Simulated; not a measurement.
# Pr2Ge3Zn6, LDA: a self-consistent calculation at fixed positions

Program: an electronic-structure code (development build), plane waves with its own PAW datasets. The cell is strained, with displaced atoms. It was generated, and needn't be a real material.

## Input

Lengths are in Å, energies in eV and positions fractional. Keys for the starting density, mixing and convergence are left out.

```yaml
crystal:
  lattice:
    - [7.58377, 0.025419, -0.008761]
    - [-3.769872, 6.631066, 0.109413]
    - [-0.004691, 0.064939, 4.046205]
  atoms:
    - { symbol: Pr, position: [0.332577, 0.661931, 0.989702], spin: 2.0 }
    - { symbol: Pr, position: [0.671361, 0.332912, 0.994419], spin: 2.0 }
    - { symbol: Ge, position: [0.389513, 0.006923, 0.490501], spin: 0.0 }
    - { symbol: Ge, position: [0.616831, 0.617588, 0.508514], spin: 0.0 }
    - { symbol: Ge, position: [0.002802, 0.384298, 0.50223], spin: 0.0 }
    - { symbol: Zn, position: [0.702368, 0.994815, 0.498758], spin: 0.0 }
    - { symbol: Zn, position: [0.288412, 0.280464, 0.515766], spin: 0.0 }
    - { symbol: Zn, position: [0.995576, 0.706106, 0.488155], spin: 0.0 }
    - { symbol: Zn, position: [0.191499, 0.004467, 0.990738], spin: 0.0 }
    - { symbol: Zn, position: [0.81395, 0.811867, 0.005999], spin: 0.0 }
    - { symbol: Zn, position: [0.994623, 0.1835, 0.001445], spin: 0.0 }
kpoints:
  mp_grid: { grid: [3, 3, 5], shift: [0.0, 0.0, 0.0] }
magnetization:
  spin_polarized: true
scf:
  occupations: { method: methfessel_paxton, width: 0.0642 }
hamiltonian:
  pseudopotentials: { kind: paw }
  xc: lda
basis:
  ecutwfc: 420
```

## Result

- Free energy: -45632.8653 eV per cell, -4148.4423 eV per atom (its zero depends on the PAW datasets)
- Energy extrapolated to zero smearing: -45632.8652 eV per cell
- Valence electrons: 140
- k-points at the start of the run: 23
- Spin: collinear
- Total spin moment of the cell: about 4.3 μB

Electrons near each atom are the smooth valence density's integral over a sphere (radii in Å: Pr 1.40, Ge 1.40, Zn 1.40). The spheres may overlap, only waves up to 11 Å⁻¹ are summed, and the values aren't ionic charges. The spin moments are the program's own, from other spheres that don't overlap.

| Atom | Electrons | Spin moment, μB |
|---|---|---|
| Pr 1 | 10.46 | 2.08 |
| Pr 2 | 10.47 | 2.06 |
| Ge 3 | 13.19 | -0.01 |
| Ge 4 | 13.17 | -0.02 |
| Ge 5 | 13.17 | -0.02 |
| Zn 6 | 11.33 | 0.00 |
| Zn 7 | 11.35 | 0.00 |
| Zn 8 | 11.32 | 0.00 |
| Zn 9 | 11.50 | 0.00 |
| Zn 10 | 11.48 | 0.00 |
| Zn 11 | 11.48 | 0.00 |

Long-wave Fourier components of the smooth valence density, as the integral over the cell of the density times exp(-iG·r), in electrons:

| h k l | d, Å | Re | Im |
|---|---|---|---|
| 0 1 0 | 6.641 | 8.39 | -0.67 |
| 1 0 0 | 6.605 | 7.50 | 0.66 |
| 1 -1 0 | 6.567 | 7.95 | -0.26 |
| 0 0 1 | 4.045 | -17.8 | 1.16 |
| 1 1 0 | 3.835 | -14.9 | -13.4 |
| 1 -2 0 | 3.812 | -10.7 | -14.0 |
| 2 -1 0 | 3.792 | -12.2 | 12.7 |
| 0 1 1 | 3.504 | 10.9 | -1.26 |
| 1 -1 -1 | 3.472 | 10.6 | -1.03 |
| 1 0 1 | 3.470 | 11.7 | -1.01 |
| 1 0 -1 | 3.429 | 9.39 | 1.02 |
| 1 -1 1 | 3.417 | 9.18 | 1.96 |
| 0 1 -1 | 3.406 | 8.32 | 1.14 |
| 0 2 0 | 3.321 | -4.10 | -2.74 |

This state isn't known to be the ground state. An open f shell has many self-consistent states, and a run often ends in a higher one.
